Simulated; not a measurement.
# Ag4Se8Al3Bi, PBE: a self-consistent calculation at fixed positions

Program: an electronic-structure code (development build), plane waves with its own PAW datasets. The cell is a crystal's, with a point defect. It was generated, and needn't be a real material.

## Input

Lengths are in Å, energies in eV and positions fractional. Keys for the starting density, mixing and convergence are left out.

```yaml
crystal:
  lattice:
    - [-2.953372, 2.90629, 5.486087]
    - [5.901264, 0.052017, -0.031857]
    - [3.057407, 8.696824, -5.416232]
  atoms:
    - { symbol: Ag, position: [0.01793, 0.00972, 0.007547] }
    - { symbol: Ag, position: [0.502935, 0.032416, 0.489264] }
    - { symbol: Ag, position: [0.142623, 0.295651, 0.620814] }
    - { symbol: Ag, position: [0.621193, 0.259207, 0.112884] }
    - { symbol: Se, position: [0.290655, 0.40202, 0.039486] }
    - { symbol: Se, position: [0.814759, 0.421127, 0.554424] }
    - { symbol: Se, position: [0.173497, 0.079324, 0.439036] }
    - { symbol: Se, position: [0.688681, 0.091522, 0.914132] }
    - { symbol: Se, position: [0.050377, 0.857225, 0.809628] }
    - { symbol: Se, position: [0.582249, 0.872758, 0.283368] }
    - { symbol: Se, position: [0.452544, 0.637688, 0.694514] }
    - { symbol: Se, position: [0.964874, 0.57281, 0.212011] }
    - { symbol: Al, position: [0.214836, 0.481275, 0.239229] }
    - { symbol: Bi, position: [0.764989, 0.494056, 0.764012] }
    - { symbol: Al, position: [0.38508, 0.759509, 0.881754] }
    - { symbol: Al, position: [0.902833, 0.783109, 0.359185] }
kpoints:
  mp_grid: { grid: [3, 4, 2], shift: [0.0, 0.0, 0.5] }
magnetization:
  spin_polarized: false
scf:
  occupations: { method: fermi_dirac }
  lower_state_search: "off"
hamiltonian:
  pseudopotentials: { kind: paw }
  xc: pbe
basis:
  ecutwfc: 420
```

## Result

- Free energy: -88123.9765 eV per cell, -5507.7485 eV per atom (its zero depends on the PAW datasets)
- Energy extrapolated to zero smearing: -88123.9724 eV per cell
- Valence electrons: 228
- k-points at the start of the run: 12
- Spin: not polarised

Electrons near each atom are the smooth valence density's integral over a sphere (radii in Å: Ag 1.40, Se 1.40, Al 1.40, Bi 1.40). The spheres may overlap, only waves up to 11 Å⁻¹ are summed, and the values aren't ionic charges.

| Atom | Electrons |
|---|---|
| Ag 1 | 18.23 |
| Ag 2 | 18.17 |
| Ag 3 | 18.15 |
| Ag 4 | 18.14 |
| Se 5 | 15.38 |
| Se 6 | 15.27 |
| Se 7 | 15.33 |
| Se 8 | 15.50 |
| Se 9 | 15.37 |
| Se 10 | 15.15 |
| Se 11 | 15.28 |
| Se 12 | 15.43 |
| Al 13 | 2.60 |
| Bi 14 | 13.29 |
| Al 15 | 2.51 |
| Al 16 | 2.40 |

Long-wave Fourier components of the smooth valence density, as its integral over the cell times exp(-iG·r), in electrons:

| h k l | d, Å | Re | Im |
|---|---|---|---|
| 0 0 1 | 10.192 | 2.39 | 12.0 |
| 1 0 0 | 6.193 | 4.63 | 8.64 |
| 1 0 -1 | 5.452 | 7.52 | 1.74 |
| 1 -1 -1 | 5.213 | 17.2 | -17.4 |
| 0 1 0 | 5.166 | 11.2 | -24.9 |
| 1 0 1 | 5.147 | 13.7 | 21.7 |
| 0 1 1 | 5.143 | -0.20 | -12.9 |
| 0 0 2 | 5.096 | 16.3 | -20.4 |
| 1 -1 0 | 5.095 | -6.72 | -7.66 |
| 1 -1 -2 | 4.290 | 1.09 | -0.82 |
| 0 1 -1 | 4.211 | 4.41 | 10.6 |
| 0 1 2 | 4.174 | 8.47 | -0.25 |
| 1 -1 1 | 4.100 | 9.79 | 17.0 |
| 1 0 -2 | 4.067 | 5.56 | -18.5 |

This state isn't known to be the ground state.
